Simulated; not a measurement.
# F6NaMnCs2, PBE: a self-consistent calculation at fixed positions

Program: an electronic-structure code (development build), plane waves with its own PAW datasets. The cell matches entry 1535062 of the Crystallography Open Database, at 1.017 times its volume per atom.

## Input

Lengths are in Å, energies in eV and positions fractional. Keys for the starting density, mixing and convergence are left out.

```yaml
crystal:
  lattice:
    - [0.0, 4.40603, 4.40603]
    - [4.40603, 0.0, 4.40603]
    - [4.40603, 4.40603, 0.0]
  atoms:
    - { symbol: F, position: [0.785, 0.215, 0.215] }
    - { symbol: F, position: [0.215, 0.785, 0.215] }
    - { symbol: F, position: [0.215, 0.785, 0.785] }
    - { symbol: F, position: [0.785, 0.215, 0.785] }
    - { symbol: F, position: [0.215, 0.215, 0.785] }
    - { symbol: F, position: [0.785, 0.785, 0.215] }
    - { symbol: Na, position: [0.5, 0.5, 0.5] }
    - { symbol: Mn, position: [0.0, 0.0, 0.0] }
    - { symbol: Cs, position: [0.25, 0.25, 0.25] }
    - { symbol: Cs, position: [0.75, 0.75, 0.75] }
kpoints:
  mp_grid: { grid: [4, 4, 4], shift: [0.0, 0.0, 0.0] }
magnetization:
  spin_polarized: false
scf:
  occupations: { method: gaussian, width: 0.0102 }
  lower_state_search: "off"
hamiltonian:
  pseudopotentials: { kind: paw }
  xc: pbe
basis:
  ecutwfc: 420
```

## Result

- Free energy: -21585.3849 eV per cell, -2158.5385 eV per atom (its zero depends on the PAW datasets)
- Energy extrapolated to zero smearing: -21585.3817 eV per cell
- Valence electrons: 84
- k-points at the start of the run: 8
- Spin: not polarised

Electrons near each atom are the smooth valence density's integral over a sphere (radii in Å: F 0.96, Na 1.40, Mn 1.40, Cs 1.40). The spheres may overlap, only waves up to 11 Å⁻¹ are summed, and the values aren't ionic charges.

| Atom | Electrons |
|---|---|
| F 1 | 6.71 |
| F 2 | 6.71 |
| F 3 | 6.71 |
| F 4 | 6.71 |
| F 5 | 6.71 |
| F 6 | 6.71 |
| Na 7 | 8.18 |
| Mn 8 | 15.65 |
| Cs 9 | 6.71 |
| Cs 10 | 6.71 |

Long-wave Fourier components of the smooth valence density, as its integral over the cell times exp(-iG·r), in electrons:

| h k l | d, Å | Re | Im |
|---|---|---|---|
| 0 0 1 | 5.088 | 13.5 | 0.00 |
| 0 1 0 | 5.088 | 13.5 | 0.00 |
| 1 0 0 | 5.088 | 13.5 | 0.00 |
| 1 1 1 | 5.088 | 13.5 | 0.00 |
| 0 1 1 | 4.406 | 23.1 | 0.00 |
| 1 0 1 | 4.406 | 23.1 | 0.00 |
| 1 1 0 | 4.406 | 23.1 | 0.00 |
| 0 1 -1 | 3.115 | 14.5 | 0.00 |
| 1 0 -1 | 3.115 | 14.5 | 0.00 |
| 1 1 2 | 3.115 | 14.5 | 0.00 |
| 1 2 1 | 3.115 | 14.5 | 0.00 |
| 1 -1 0 | 3.115 | 14.5 | 0.00 |
| 2 1 1 | 3.115 | 14.5 | 0.00 |
| 0 1 2 | 2.657 | 1.35 | 0.00 |

This state isn't known to be the ground state.
